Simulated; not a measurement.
# Al8C8Mg3, a composed functional: a self-consistent calculation at fixed positions

Program: an electronic-structure code (development build), plane waves with its own PAW datasets. The cell is a crystal's, with a point defect. It was generated, and needn't be a real material.

## Input

Lengths are in Å, energies in eV and positions fractional. Keys for the starting density, mixing and convergence are left out.

```yaml
crystal:
  lattice:
    - [6.821293, -0.022055, 0.025385]
    - [-3.429747, 5.908624, -0.0347]
    - [0.021863, -0.021887, 5.903737]
  atoms:
    - { symbol: Al, position: [0.181666, 0.336338, 0.369383] }
    - { symbol: Al, position: [0.142858, 0.825985, 0.360893] }
    - { symbol: Al, position: [0.653216, 0.352344, 0.384324] }
    - { symbol: Al, position: [0.666129, 0.825273, 0.395825] }
    - { symbol: Al, position: [0.349799, 0.163227, 0.607535] }
    - { symbol: Al, position: [0.311821, 0.669181, 0.657107] }
    - { symbol: Al, position: [0.843495, 0.152946, 0.609284] }
    - { symbol: Al, position: [0.816987, 0.667191, 0.625364] }
    - { symbol: C, position: [0.169291, 0.305718, 0.714231] }
    - { symbol: C, position: [0.16384, 0.825373, 0.743285] }
    - { symbol: C, position: [0.687782, 0.326451, 0.754338] }
    - { symbol: C, position: [0.684689, 0.846971, 0.725803] }
    - { symbol: C, position: [0.320347, 0.151723, 0.242232] }
    - { symbol: C, position: [0.365947, 0.679931, 0.257285] }
    - { symbol: C, position: [0.813487, 0.132339, 0.259205] }
    - { symbol: C, position: [0.819843, 0.641101, 0.247461] }
    - { symbol: Mg, position: [0.022772, 0.532772, 0.003991] }
    - { symbol: Mg, position: [0.493089, 0.973685, 0.018932] }
    - { symbol: Mg, position: [0.520975, 0.512514, 0.974854] }
kpoints:
  mp_grid: { grid: [3, 3, 3], shift: [0.0, 0.0, 0.5] }
magnetization:
  spin_polarized: false
scf:
  occupations: { method: fermi_dirac }
  lower_state_search: "off"
hamiltonian:
  pseudopotentials: { kind: paw }
  xc: { exchange: r2scan, correlation: pbesol }
total_charge: -1
basis:
  ecutwfc: 500
```

## Result

- Free energy: -12132.7228 eV per cell, -638.5644 eV per atom (its zero depends on the PAW datasets)
- Energy extrapolated to zero smearing: -12132.6522 eV per cell
- Valence electrons: 87
- k-points at the start of the run: 14
- Spin: not polarised

Electrons near each atom are the smooth valence density's integral over a sphere (radii in Å: Al 1.40, C 1.06, Mg 1.40). The spheres may overlap, only waves up to 11 Å⁻¹ are summed, and the values aren't ionic charges.

| Atom | Electrons |
|---|---|
| Al 1 | 2.81 |
| Al 2 | 2.77 |
| Al 3 | 3.02 |
| Al 4 | 3.36 |
| Al 5 | 2.93 |
| Al 6 | 2.86 |
| Al 7 | 3.13 |
| Al 8 | 3.02 |
| C 9 | 3.89 |
| C 10 | 3.91 |
| C 11 | 3.80 |
| C 12 | 4.03 |
| C 13 | 3.83 |
| C 14 | 3.88 |
| C 15 | 3.77 |
| C 16 | 3.96 |
| Mg 17 | 9.02 |
| Mg 18 | 9.07 |
| Mg 19 | 8.99 |

Long-wave Fourier components of the smooth valence density, as its integral over the cell times exp(-iG·r), in electrons:

| h k l | d, Å | Re | Im |
|---|---|---|---|
| 1 -1 0 | 5.921 | -7.51 | -0.14 |
| 0 0 1 | 5.904 | 13.9 | 0.07 |
| 0 1 0 | 5.897 | -7.24 | 4.33 |
| 1 0 0 | 5.888 | -9.05 | 0.62 |
| 1 -1 1 | 4.202 | -8.83 | 0.56 |
| 0 1 -1 | 4.188 | -8.55 | 5.54 |
| 1 0 1 | 4.175 | -8.03 | 0.36 |
| 1 0 -1 | 4.163 | -7.80 | -1.64 |
| 1 -1 -1 | 4.160 | -8.94 | -2.80 |
| 0 1 1 | 4.157 | -7.42 | 1.93 |
| 1 -2 0 | 3.416 | -7.03 | 6.25 |
| 2 -1 0 | 3.410 | -7.60 | -0.09 |
| 1 1 0 | 3.397 | -7.14 | -1.26 |
| 1 -2 1 | 2.970 | -5.80 | 2.90 |

This state isn't known to be the ground state.
